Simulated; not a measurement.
# Y2Lu2S6, PBE: a self-consistent calculation at fixed positions

Program: an electronic-structure code (development build), plane waves with its own PAW datasets. The cell is a known structure type with other elements put in, then strained and with its atoms displaced. It was generated, and needn't be a real material.

## Input

Lengths are in Å, energies in eV and positions fractional. Keys for the starting density, mixing and convergence are left out.

```yaml
crystal:
  lattice:
    - [3.86142, 0.067923, -0.050807]
    - [1.820174, -6.481286, 0.164364]
    - [0.125387, 0.28778, -9.705439]
  atoms:
    - { symbol: "Y", position: [0.745388, 0.508673, 0.755615] }
    - { symbol: "Y", position: [0.25165, 0.487656, 0.248342] }
    - { symbol: Lu, position: [0.007678, 0.991411, 0.993087] }
    - { symbol: Lu, position: [0.989724, 0.001723, 0.502892] }
    - { symbol: S, position: [0.355408, 0.283392, 0.93802] }
    - { symbol: S, position: [0.632103, 0.710888, 0.430993] }
    - { symbol: S, position: [0.655372, 0.716052, 0.061375] }
    - { symbol: S, position: [0.351561, 0.275934, 0.565203] }
    - { symbol: S, position: [0.098044, 0.82995, 0.750519] }
    - { symbol: S, position: [0.919046, 0.173981, 0.252717] }
kpoints:
  mp_grid: { grid: [5, 3, 2], shift: [0.0, 0.0, 0.0] }
magnetization:
  spin_polarized: false
scf:
  occupations: { method: fermi_dirac }
  lower_state_search: "off"
hamiltonian:
  pseudopotentials: { kind: paw }
  xc: pbe
basis:
  ecutwfc: 420
```

## Result

- Free energy: -42594.2593 eV per cell, -4259.4259 eV per atom (its zero depends on the PAW datasets)
- Energy extrapolated to zero smearing: -42594.2588 eV per cell
- Valence electrons: 108
- k-points at the start of the run: 16
- Spin: not polarised

Electrons near each atom are the smooth valence density's integral over a sphere (radii in Å: Y 1.40, Lu 1.40, S 1.32). The spheres may overlap, only waves up to 11 Å⁻¹ are summed, and the values aren't ionic charges.

| Atom | Electrons |
|---|---|
| Y 1 | 8.62 |
| Y 2 | 8.64 |
| Lu 3 | 22.84 |
| Lu 4 | 22.80 |
| S 5 | 5.31 |
| S 6 | 5.33 |
| S 7 | 5.32 |
| S 8 | 5.36 |
| S 9 | 5.44 |
| S 10 | 5.39 |

Long-wave Fourier components of the smooth valence density, as its integral over the cell times exp(-iG·r), in electrons:

| h k l | d, Å | Re | Im |
|---|---|---|---|
| 0 0 1 | 9.691 | 0.53 | 1.33 |
| 0 1 0 | 6.504 | 27.9 | 0.60 |
| 0 1 -1 | 5.552 | 1.75 | 0.00 |
| 0 1 1 | 5.261 | -2.76 | 3.21 |
| 0 0 2 | 4.845 | 29.8 | 1.83 |
| 0 1 -2 | 3.998 | 47.1 | 0.45 |
| 0 1 2 | 3.782 | 45.2 | 1.35 |
| 1 0 0 | 3.734 | 35.1 | -0.12 |
| 1 1 0 | 3.666 | 34.1 | 0.43 |
| 1 0 1 | 3.532 | -4.00 | -0.70 |
| 1 0 -1 | 3.438 | 4.40 | -2.52 |
| 1 1 1 | 3.437 | 4.23 | 0.98 |
| 1 1 -1 | 3.421 | -4.89 | -2.03 |
| 0 2 0 | 3.252 | 32.3 | 1.41 |

This state isn't known to be the ground state.
